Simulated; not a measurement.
# HfLi2F6, r2SCAN: a self-consistent calculation at fixed positions

Program: an electronic-structure code (development build), plane waves with its own PAW datasets. The cell matches entry 4331655 of the Crystallography Open Database, at 0.971 times its volume per atom.

## Input

Lengths are in Å, energies in eV and positions fractional. Keys for the starting density, mixing and convergence are left out.

```yaml
crystal:
  lattice:
    - [2.462789, 4.265672, 0.0]
    - [-2.462789, 4.265672, 0.0]
    - [0.0, 0.0, 4.598941]
  atoms:
    - { symbol: Hf, position: [0.0, 0.0, 0.0] }
    - { symbol: Li, position: [0.3333, 0.3334, 0.5] }
    - { symbol: Li, position: [0.6667, 0.6666, 0.5] }
    - { symbol: F, position: [0.0, 0.3278, 0.2554] }
    - { symbol: F, position: [0.6722, 0.0, 0.2554] }
    - { symbol: F, position: [0.3278, 0.6722, 0.2554] }
    - { symbol: F, position: [0.6722, 0.3278, 0.7446] }
    - { symbol: F, position: [0.3278, 0.0, 0.7446] }
    - { symbol: F, position: [0.0, 0.6722, 0.7446] }
kpoints:
  mp_grid: { grid: [4, 4, 4], shift: [0.0, 0.0, 0.5] }
magnetization:
  spin_polarized: false
scf:
  occupations: { method: fermi_dirac }
  lower_state_search: "off"
hamiltonian:
  pseudopotentials: { kind: paw }
  xc: r2scan
basis:
  ecutwfc: 500
```

## Result

- Free energy: -21017.8572 eV per cell, -2335.3175 eV per atom (its zero depends on the PAW datasets)
- Energy extrapolated to zero smearing: -21017.8572 eV per cell
- Valence electrons: 74
- k-points at the start of the run: 20
- Spin: not polarised

Electrons near each atom are the smooth valence density's integral over a sphere (radii in Å: Hf 1.40, Li 1.40, F 0.96). The spheres may overlap, only waves up to 11 Å⁻¹ are summed, and the values aren't ionic charges.

| Atom | Electrons |
|---|---|
| Hf 1 | 24.49 |
| Li 2 | 3.56 |
| Li 3 | 3.56 |
| F 4 | 6.80 |
| F 5 | 6.80 |
| F 6 | 6.80 |
| F 7 | 6.80 |
| F 8 | 6.80 |
| F 9 | 6.80 |

Long-wave Fourier components of the smooth valence density, as its integral over the cell times exp(-iG·r), in electrons:

| h k l | d, Å | Re | Im |
|---|---|---|---|
| 0 0 1 | 4.599 | 15.3 | 0.00 |
| 0 1 0 | 4.266 | 19.1 | 0.00 |
| 1 0 0 | 4.266 | 19.1 | 0.00 |
| 1 1 0 | 4.266 | 19.1 | 0.00 |
| 0 1 1 | 3.127 | 19.6 | 0.00 |
| 0 1 -1 | 3.127 | 19.6 | 0.00 |
| 1 0 1 | 3.127 | 19.6 | 0.00 |
| 1 0 -1 | 3.127 | 19.6 | 0.00 |
| 1 1 1 | 3.127 | 19.6 | 0.00 |
| 1 1 -1 | 3.127 | 19.6 | 0.00 |
| 1 2 0 | 2.463 | 3.81 | 0.00 |
| 1 -1 0 | 2.463 | 3.81 | 0.00 |
| 2 1 0 | 2.463 | 3.81 | 0.00 |
| 0 0 2 | 2.300 | -10.2 | 0.00 |

This state isn't known to be the ground state.
